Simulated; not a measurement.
# ReBr6K2, r2SCAN: a self-consistent calculation at fixed positions

Program: an electronic-structure code (development build), plane waves with its own PAW datasets. The cell is a slab in vacuum. It was generated, and needn't be a real material.

## Input

Lengths are in Å, energies in eV and positions fractional. Keys for the starting density, mixing and convergence are left out.

```yaml
crystal:
  lattice:
    - [7.161388, 0.0, 0.0]
    - [3.601272, -6.192441, 0.0]
    - [0.0, 0.0, 20.08955724]
  atoms:
    - { symbol: Re, position: [0.184684, 0.204137, 0.50626293] }
    - { symbol: Br, position: [0.54019, 0.967755, 0.57554675] }
    - { symbol: Br, position: [0.032866, 0.484866, 0.57689461] }
    - { symbol: Br, position: [0.819048, 0.356447, 0.43387962] }
    - { symbol: Br, position: [0.333428, 0.872027, 0.42310539] }
    - { symbol: Br, position: [0.337, 0.371399, 0.43322006] }
    - { symbol: Br, position: [0.015536, 0.029327, 0.57675163] }
    - { symbol: K, position: [0.495048, 0.495271, 0.57033495] }
    - { symbol: K, position: [0.85168, 0.820136, 0.4332567] }
kpoints:
  mp_grid: { grid: [3, 3, 1], shift: [0.0, 0.0, 0.0] }
magnetization:
  spin_polarized: false
scf:
  occupations: { method: methfessel_paxton, width: 0.0323 }
  lower_state_search: "off"
hamiltonian:
  pseudopotentials: { kind: paw }
  xc: r2scan
efield:
  axis: 3
  dipole_correction: true
  amplitude: -0.119
basis:
  ecutwfc: 500
```

## Result

- Free energy: -30730.9462 eV per cell, -3414.5496 eV per atom (its zero depends on the PAW datasets)
- Energy extrapolated to zero smearing: -30730.9456 eV per cell
- Valence electrons: 75
- k-points at the start of the run: 5
- Spin: not polarised

Electrons near each atom are the smooth valence density's integral over a sphere (radii in Å: Re 1.40, Br 1.40, K 1.40). The spheres may overlap, only waves up to 11 Å⁻¹ are summed, and the values aren't ionic charges.

| Atom | Electrons |
|---|---|
| Re 1 | 13.53 |
| Br 2 | 6.09 |
| Br 3 | 6.31 |
| Br 4 | 6.07 |
| Br 5 | 6.08 |
| Br 6 | 6.16 |
| Br 7 | 6.13 |
| K 8 | 7.80 |
| K 9 | 7.79 |

Long-wave Fourier components of the smooth valence density, as the integral over the cell of the density times exp(-iG·r), in electrons:

| h k l | d, Å | Re | Im |
|---|---|---|---|
| 0 0 1 | 20.090 | -67.7 | 1.53 |
| 0 0 2 | 10.045 | 48.5 | -2.34 |
| 0 0 3 | 6.697 | -23.9 | 2.13 |
| 1 1 0 | 6.208 | -8.95 | -7.08 |
| 0 1 0 | 6.192 | 1.55 | -10.7 |
| 1 0 0 | 6.191 | 4.37 | -10.9 |
| 1 1 1 | 5.932 | 9.47 | 7.16 |
| 1 1 -1 | 5.932 | 8.15 | 6.48 |
| 0 1 1 | 5.918 | 0.42 | 10.2 |
| 0 1 -1 | 5.918 | -3.35 | 11.1 |
| 1 0 1 | 5.916 | -3.40 | 10.1 |
| 1 0 -1 | 5.916 | -5.20 | 11.0 |
| 1 1 2 | 5.281 | -9.87 | -7.02 |
| 1 1 -2 | 5.281 | -7.00 | -5.39 |

This state isn't known to be the ground state.
